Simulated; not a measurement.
# YPt, a composed functional: a self-consistent calculation at fixed positions

Program: an electronic-structure code (development build), plane waves with its own PAW datasets. The cell is a known structure type with other elements put in, at an estimated volume. It was generated, and needn't be a real material.

## Input

Lengths are in Å, energies in eV and positions fractional. Keys for the starting density, mixing and convergence are left out.

```yaml
crystal:
  lattice:
    - [3.503313, 0.0, 0.0]
    - [0.0, 3.503313, 0.0]
    - [0.0, 0.0, 3.503313]
  atoms:
    - { symbol: "Y", position: [0.5, 0.5, 0.5] }
    - { symbol: Pt, position: [0.0, 0.0, 0.0] }
kpoints:
  mp_grid: { grid: [3, 3, 3], shift: [0, 0, 0] }
magnetization:
  spin_polarized: false
scf:
  occupations: { method: fermi_dirac }
hamiltonian:
  pseudopotentials: { kind: paw }
  xc:
    exchange: pbe
    correlation: pbe
    exx: [{ coeff: 0.352, omega: 0.726 }, { coeff: 0.035 }]
basis:
  ecutwfc: 420
```

## Result

The hybrid ran on the mesh above. Its free energy and density were then corrected to a 5×5×5 mesh, by adding the change that a PBE run showed between the two meshes.

- Free energy: -16380.0595 eV per cell, -8190.0298 eV per atom (its zero depends on the PAW datasets)
- Valence electrons: 29
- k-points at the start of the run: 4
- Spin: not polarised

Electrons near each atom are the smooth valence density's integral over a sphere (radii in Å: Y 1.40, Pt 1.40). The spheres may overlap, only waves up to 11 Å⁻¹ are summed, and the values aren't ionic charges.

| Atom | Electrons |
|---|---|
| Y 1 | 8.86 |
| Pt 2 | 17.03 |

Long-wave Fourier components of the smooth valence density, as the integral over the cell of the density times exp(-iG·r), in electrons:

| h k l | d, Å | Re | Im |
|---|---|---|---|
| 0 0 1 | 3.503 | 6.31 | 0.00 |
| 0 1 0 | 3.503 | 6.31 | 0.00 |
| 1 0 0 | 3.503 | 6.31 | 0.00 |
| 0 1 1 | 2.477 | 12.9 | 0.00 |
| 0 1 -1 | 2.477 | 12.9 | 0.00 |
| 1 0 1 | 2.477 | 12.9 | 0.00 |
| 1 0 -1 | 2.477 | 12.9 | 0.00 |
| 1 1 0 | 2.477 | 12.9 | 0.00 |
| 1 -1 0 | 2.477 | 12.9 | 0.00 |
| 1 1 1 | 2.023 | 3.47 | 0.00 |
| 1 1 -1 | 2.023 | 3.47 | 0.00 |
| 1 -1 1 | 2.023 | 3.47 | 0.00 |
| 1 -1 -1 | 2.023 | 3.47 | 0.00 |
| 0 0 2 | 1.752 | 6.93 | 0.00 |

This state isn't known to be the ground state.
